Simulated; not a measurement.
# Ho2Ga4, PBE +U: a self-consistent calculation at fixed positions

Program: an electronic-structure code (development build), plane waves with its own PAW datasets. The cell matches entry 1522686 of the Crystallography Open Database, at 1.010 times its volume per atom.

## Input

Lengths are in Å, energies in eV and positions fractional. Keys for the starting density, mixing and convergence are left out.

```yaml
crystal:
  lattice:
    - [4.20945427, 0.0, 0.0]
    - [-2.10472713, 3.64549777, 0.0]
    - [0.0, 0.0, 8.10382661]
  atoms:
    - { symbol: Ho, position: [0.0, 0.0, 0.0], spin: 4.0 }
    - { symbol: Ho, position: [0.0, 0.0, 0.5], spin: 4.0 }
    - { symbol: Ga, position: [0.3333, 0.6667, 0.25] }
    - { symbol: Ga, position: [0.3333, 0.6667, 0.75] }
    - { symbol: Ga, position: [0.6666, 0.3333, 0.25] }
    - { symbol: Ga, position: [0.6666, 0.3333, 0.75] }
kpoints:
  mp_grid: { grid: [5, 5, 3], shift: [0.0, 0.0, 0.5] }
magnetization:
  spin_polarized: true
scf:
  occupations: { method: methfessel_paxton, width: 0.1366 }
  lower_state_search: full
hamiltonian:
  pseudopotentials: { kind: paw }
  xc: pbe
  hubbard:
    projectors: all-electron-ortho-atomic
    sites: [{ species: Ho, l: f, u_eff: 4.33 }]
basis:
  ecutwfc: 420
```

## Result

- Free energy: -37773.1426 eV per cell, -6295.5238 eV per atom (its zero depends on the PAW datasets)
- Energy extrapolated to zero smearing: -37773.1451 eV per cell
- Valence electrons: 94
- k-points at the start of the run: 38 (the crystal's symmetry wasn't imposed)
- Spin: collinear
- Total spin moment of the cell: about 8.1 μB

Electrons near each atom are the smooth valence density's integral over a sphere (radii in Å: Ho 1.40, Ga 1.40). The spheres may overlap, only waves up to 11 Å⁻¹ are summed, and the values aren't ionic charges. The spin moments are the program's own, from other spheres that don't overlap.

| Atom | Electrons | Spin moment, μB |
|---|---|---|
| Ho 1 | 18.80 | 4.04 |
| Ho 2 | 18.80 | 4.04 |
| Ga 3 | 12.30 | -0.01 |
| Ga 4 | 12.30 | -0.01 |
| Ga 5 | 12.30 | -0.01 |
| Ga 6 | 12.30 | -0.01 |

Long-wave Fourier components of the smooth valence density, as its integral over the cell times exp(-iG·r), in electrons:

| h k l | d, Å | Re | Im |
|---|---|---|---|
| 0 0 2 | 4.052 | -9.97 | 0.00 |
| 0 1 0 | 3.646 | 9.99 | 0.00 |
| 1 0 0 | 3.646 | 9.98 | -0.01 |
| 1 -1 0 | 3.646 | 9.98 | -0.01 |
| 0 1 2 | 2.710 | 41.8 | 0.00 |
| 0 1 -2 | 2.710 | 41.8 | 0.00 |
| 1 0 2 | 2.710 | 41.9 | 0.01 |
| 1 0 -2 | 2.710 | 41.9 | 0.01 |
| 1 -1 2 | 2.710 | 41.9 | 0.01 |
| 1 -1 -2 | 2.710 | 41.9 | 0.01 |
| 1 1 0 | 2.105 | 48.3 | 0.01 |
| 1 -2 0 | 2.105 | 48.3 | 0.01 |
| 2 -1 0 | 2.105 | 48.3 | 0.02 |
| 0 0 4 | 2.026 | 46.7 | 0.00 |

This state isn't known to be the ground state. An open f shell has many self-consistent states, and a run often ends in a higher one.
